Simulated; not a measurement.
# Ru3, r2SCANh: a self-consistent calculation at fixed positions

Program: an electronic-structure code (development build), plane waves with its own PAW datasets. The cell is a crystal's, with a point defect. It was generated, and needn't be a real material.

## Input

Lengths are in Å, energies in eV and positions fractional. Keys for the starting density, mixing and convergence are left out.

```yaml
crystal:
  lattice:
    - [4.051549, -0.024566, -0.042403]
    - [-0.024566, 4.067603, -0.021046]
    - [-0.042403, -0.021046, 3.966267]
  atoms:
    - { symbol: Ru, position: [0.051401, 0.486683, 0.442893] }
    - { symbol: Ru, position: [0.483748, 0.033792, 0.531618] }
    - { symbol: Ru, position: [0.51946, 0.513995, 0.994725] }
kpoints:
  mp_grid: { grid: [3, 3, 3], shift: [0, 0, 0] }
magnetization:
  spin_polarized: false
scf:
  occupations: { method: fermi_dirac }
hamiltonian:
  pseudopotentials: { kind: paw }
  xc: r2scanh
basis:
  ecutwfc: 500
```

## Result

The hybrid ran on the mesh above. Its free energy and density were then corrected to a 5×5×5 mesh, by adding the change that an r2SCAN run showed between the two meshes.

- Free energy: -17664.1227 eV per cell, -5888.0409 eV per atom (its zero depends on the PAW datasets)
- Valence electrons: 48
- k-points at the start of the run: 14
- Spin: not polarised

Electrons near each atom are the smooth valence density's integral over a sphere (radii in Å: Ru 1.40). The spheres may overlap, only waves up to 11 Å⁻¹ are summed, and the values aren't ionic charges.

| Atom | Electrons |
|---|---|
| Ru 1 | 14.80 |
| Ru 2 | 14.79 |
| Ru 3 | 14.80 |

Long-wave Fourier components of the smooth valence density, as its integral over the cell times exp(-iG·r), in electrons:

| h k l | d, Å | Re | Im |
|---|---|---|---|
| 0 1 0 | 4.067 | -12.0 | -2.51 |
| 1 0 0 | 4.051 | -12.3 | -3.60 |
| 0 0 1 | 3.965 | -10.7 | -1.42 |
| 1 -1 0 | 2.888 | -7.97 | 0.49 |
| 1 0 -1 | 2.864 | -7.35 | 9.98 |
| 0 1 -1 | 2.855 | -9.32 | -1.28 |
| 1 1 0 | 2.853 | -8.89 | 1.31 |
| 0 1 1 | 2.824 | -9.08 | 8.05 |
| 1 0 1 | 2.804 | -8.86 | -0.36 |
| 1 -1 -1 | 2.343 | 18.8 | -1.95 |
| 1 1 -1 | 2.341 | 20.3 | -5.17 |
| 1 -1 1 | 2.326 | 21.6 | 0.49 |
| 1 1 1 | 2.291 | 20.7 | -2.50 |
| 0 2 0 | 2.034 | 17.1 | -2.54 |

This state isn't known to be the ground state.
